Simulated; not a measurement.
# Sr2YO6Si, HSE06: a self-consistent calculation at fixed positions

Program: an electronic-structure code (development build), plane waves with its own PAW datasets. The cell is a known structure type with other elements put in, at an estimated volume. It was generated, and needn't be a real material.

## Input

Lengths are in Å, energies in eV and positions fractional. Keys for the starting density, mixing and convergence are left out.

```yaml
crystal:
  lattice:
    - [0.0, 4.070247, 4.070247]
    - [4.070247, 0.0, 4.070247]
    - [4.070247, 4.070247, 0.0]
  atoms:
    - { symbol: Sr, position: [0.25, 0.25, 0.25] }
    - { symbol: Sr, position: [0.75, 0.75, 0.75] }
    - { symbol: "Y", position: [0.5, 0.5, 0.5] }
    - { symbol: O, position: [0.75, 0.25, 0.25] }
    - { symbol: O, position: [0.25, 0.75, 0.25] }
    - { symbol: O, position: [0.25, 0.75, 0.75] }
    - { symbol: O, position: [0.75, 0.25, 0.75] }
    - { symbol: O, position: [0.25, 0.25, 0.75] }
    - { symbol: O, position: [0.75, 0.75, 0.25] }
    - { symbol: Si, position: [0.0, 0.0, 0.0] }
kpoints:
  mp_grid: { grid: [2, 2, 2], shift: [0, 0, 0] }
magnetization:
  spin_polarized: false
scf:
  occupations: { method: cold, width: 0.2665 }
hamiltonian:
  pseudopotentials: { kind: paw }
  xc: hse06
basis:
  ecutwfc: 420
```

## Result

The hybrid ran on the mesh above. Its free energy and density were then corrected to a 4×4×4 mesh, by adding the change that a PBE run showed between the two meshes.

- Free energy: -14992.8466 eV per cell, -1499.2847 eV per atom (its zero depends on the PAW datasets)
- Valence electrons: 71
- k-points at the start of the run: 3
- Spin: not polarised

Electrons near each atom are the smooth valence density's integral over a sphere (radii in Å: Sr 1.40, Y 1.40, O 0.95, Si 1.40). The spheres may overlap, only waves up to 11 Å⁻¹ are summed, and the values aren't ionic charges.

| Atom | Electrons |
|---|---|
| Sr 1 | 7.95 |
| Sr 2 | 7.95 |
| Y 3 | 10.00 |
| O 4 | 5.69 |
| O 5 | 5.69 |
| O 6 | 5.69 |
| O 7 | 5.69 |
| O 8 | 5.69 |
| O 9 | 5.69 |
| Si 10 | 3.63 |

Long-wave Fourier components of the smooth valence density, as its integral over the cell times exp(-iG·r), in electrons:

| h k l | d, Å | Re | Im |
|---|---|---|---|
| 0 0 1 | 4.700 | -5.71 | 0.00 |
| 0 1 0 | 4.700 | -5.71 | 0.00 |
| 1 0 0 | 4.700 | -5.71 | 0.00 |
| 1 1 1 | 4.700 | -5.71 | 0.00 |
| 0 1 1 | 4.070 | 6.90 | 0.00 |
| 1 0 1 | 4.070 | 6.90 | 0.00 |
| 1 1 0 | 4.070 | 6.90 | 0.00 |
| 0 1 -1 | 2.878 | 5.76 | 0.00 |
| 1 0 -1 | 2.878 | 5.76 | 0.00 |
| 1 1 2 | 2.878 | 5.76 | 0.00 |
| 1 -1 0 | 2.878 | 5.76 | 0.00 |
| 1 2 1 | 2.878 | 5.76 | 0.00 |
| 2 1 1 | 2.878 | 5.76 | 0.00 |
| 0 1 2 | 2.454 | -3.78 | 0.00 |

This state isn't known to be the ground state.
